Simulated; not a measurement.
# Y2Mn2O6Pt, PBE: a self-consistent calculation at fixed positions

Program: an electronic-structure code (development build), plane waves with its own PAW datasets. The cell is a crystal's, with a point defect. It was generated, and needn't be a real material.

## Input

Lengths are in Å, energies in eV and positions fractional. Keys for the starting density, mixing and convergence are left out.

```yaml
crystal:
  lattice:
    - [1.828894, 3.111487, -0.066554]
    - [-3.844818, 0.107976, 0.032561]
    - [-0.101839, -0.181559, 12.264205]
  atoms:
    - { symbol: "Y", position: [0.999305, 0.992452, 0.99984] }
    - { symbol: "Y", position: [0.994742, 0.989904, 0.498163] }
    - { symbol: Mn, position: [0.672937, 0.344987, 0.2532] }
    - { symbol: Mn, position: [0.339296, 0.672049, 0.748299] }
    - { symbol: O, position: [0.009185, 0.007979, 0.249894] }
    - { symbol: O, position: [0.995203, 0.004988, 0.748264] }
    - { symbol: O, position: [0.655008, 0.331803, 0.081686] }
    - { symbol: O, position: [0.34478, 0.66497, 0.585867] }
    - { symbol: O, position: [0.678334, 0.343636, 0.414188] }
    - { symbol: O, position: [0.338857, 0.663083, 0.914825] }
    - { symbol: Pt, position: [0.294586, 0.759539, 0.325606] }
kpoints:
  mp_grid: { grid: [6, 5, 2], shift: [0.5, 0.0, 0.5] }
magnetization:
  spin_polarized: false
scf:
  occupations: { method: fermi_dirac }
  lower_state_search: "off"
hamiltonian:
  pseudopotentials: { kind: paw }
  xc: pbe
basis:
  ecutwfc: 420
```

## Result

- Free energy: -31423.9703 eV per cell, -2856.7246 eV per atom (its zero depends on the PAW datasets)
- Energy extrapolated to zero smearing: -31423.7284 eV per cell
- Valence electrons: 106
- k-points at the start of the run: 30
- Spin: not polarised

Electrons near each atom are the smooth valence density's integral over a sphere (radii in Å: Y 1.40, Mn 1.40, O 0.95, Pt 1.40). The spheres may overlap, only waves up to 11 Å⁻¹ are summed, and the values aren't ionic charges.

| Atom | Electrons |
|---|---|
| Y 1 | 8.79 |
| Y 2 | 8.91 |
| Mn 3 | 15.50 |
| Mn 4 | 14.34 |
| O 5 | 5.67 |
| O 6 | 5.49 |
| O 7 | 5.64 |
| O 8 | 5.65 |
| O 9 | 5.71 |
| O 10 | 5.64 |
| Pt 11 | 17.65 |

Long-wave Fourier components of the smooth valence density, as its integral over the cell times exp(-iG·r), in electrons:

| h k l | d, Å | Re | Im |
|---|---|---|---|
| 0 0 1 | 12.258 | -8.33 | -15.4 |
| 0 0 2 | 6.129 | -18.7 | 13.2 |
| 0 0 3 | 4.086 | 15.1 | 1.87 |
| 0 1 0 | 3.369 | 0.61 | 12.9 |
| 0 1 -1 | 3.249 | 16.4 | -6.06 |
| 0 1 1 | 3.248 | -16.5 | -5.20 |
| 1 -1 0 | 3.200 | -9.74 | 2.43 |
| 1 0 0 | 3.160 | -3.28 | -10.2 |
| 1 -1 -1 | 3.120 | 30.1 | -11.0 |
| 1 0 -1 | 3.084 | -15.1 | 2.58 |
| 1 -1 1 | 3.073 | -19.5 | 8.20 |
| 0 0 4 | 3.065 | 27.4 | -10.6 |
| 1 0 1 | 3.037 | 17.1 | 6.05 |
| 0 1 -2 | 2.954 | 15.4 | -5.98 |

This state isn't known to be the ground state.
